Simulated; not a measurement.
# SrPt5Al2Dy2Si4, PBE: a self-consistent calculation at fixed positions

Program: an electronic-structure code (development build), plane waves with its own PAW datasets. The cell is a stack of two films. It was generated, and needn't be a real material.

## Input

Lengths are in Å, energies in eV and positions fractional. Keys for the starting density, mixing and convergence are left out.

```yaml
crystal:
  lattice:
    - [4.935623, -0.118471, 0.025139]
    - [0.096655, -4.096721, -0.017739]
    - [0.067384, 0.05828, 13.294671]
  atoms:
    - { symbol: Sr, position: [0.360689, 0.712145, 0.349189] }
    - { symbol: Pt, position: [0.784888, 0.260045, 0.3283] }
    - { symbol: Pt, position: [0.0223, 0.190933, 0.155283] }
    - { symbol: Pt, position: [0.571085, 0.251928, 0.136681] }
    - { symbol: Al, position: [0.313882, 0.769858, 0.071215] }
    - { symbol: Al, position: [0.818861, 0.697621, 0.216667] }
    - { symbol: Dy, position: [0.669576, 0.755445, 0.553309] }
    - { symbol: Dy, position: [0.717986, 0.323992, 0.795941] }
    - { symbol: Pt, position: [0.164823, 0.796185, 0.895399] }
    - { symbol: Pt, position: [0.162313, 0.275766, 0.468192] }
    - { symbol: Si, position: [0.689411, 0.731407, 0.942954] }
    - { symbol: Si, position: [0.168591, 0.234652, 0.959909] }
    - { symbol: Si, position: [0.230837, 0.716515, 0.732303] }
    - { symbol: Si, position: [0.211032, 0.278856, 0.640757] }
kpoints:
  mp_grid: { grid: [4, 5, 2], shift: [0.5, 0.5, 0.5] }
magnetization:
  spin_polarized: false
scf:
  occupations: { method: fermi_dirac }
  lower_state_search: "off"
hamiltonian:
  pseudopotentials: { kind: paw }
  xc: pbe
basis:
  ecutwfc: 420
```

## Result

- Free energy: -90983.8613 eV per cell, -6498.8472 eV per atom (its zero depends on the PAW datasets)
- Energy extrapolated to zero smearing: -90983.0329 eV per cell
- Valence electrons: 162
- k-points at the start of the run: 20
- Spin: not polarised

Electrons near each atom are the smooth valence density's integral over a sphere (radii in Å: Sr 1.40, Pt 1.40, Al 1.40, Dy 1.40, Si 1.40). The spheres may overlap, only waves up to 11 Å⁻¹ are summed, and the values aren't ionic charges.

| Atom | Electrons |
|---|---|
| Sr 1 | 8.35 |
| Pt 2 | 17.19 |
| Pt 3 | 17.60 |
| Pt 4 | 17.42 |
| Al 5 | 2.62 |
| Al 6 | 2.77 |
| Dy 7 | 17.80 |
| Dy 8 | 17.99 |
| Pt 9 | 17.77 |
| Pt 10 | 17.13 |
| Si 11 | 3.39 |
| Si 12 | 4.31 |
| Si 13 | 3.81 |
| Si 14 | 3.64 |

Long-wave Fourier components of the smooth valence density, as its integral over the cell times exp(-iG·r), in electrons:

| h k l | d, Å | Re | Im |
|---|---|---|---|
| 0 0 1 | 13.294 | -1.26 | -13.7 |
| 0 0 2 | 6.647 | -1.17 | 8.13 |
| 1 0 0 | 4.931 | 5.21 | 13.5 |
| 1 0 1 | 4.639 | 6.12 | -9.60 |
| 1 0 -1 | 4.608 | 3.60 | -2.77 |
| 0 0 3 | 4.431 | -38.0 | -1.00 |
| 0 1 0 | 4.093 | -3.39 | -30.3 |
| 1 0 2 | 3.980 | 10.8 | -10.7 |
| 1 0 -2 | 3.941 | -9.29 | -30.9 |
| 0 1 -1 | 3.922 | 35.7 | 0.47 |
| 0 1 1 | 3.902 | -21.8 | -11.3 |
| 0 1 -2 | 3.499 | 13.9 | 29.4 |
| 0 1 2 | 3.471 | -4.55 | 16.0 |
| 0 0 4 | 3.323 | -20.9 | -10.3 |

This state isn't known to be the ground state.
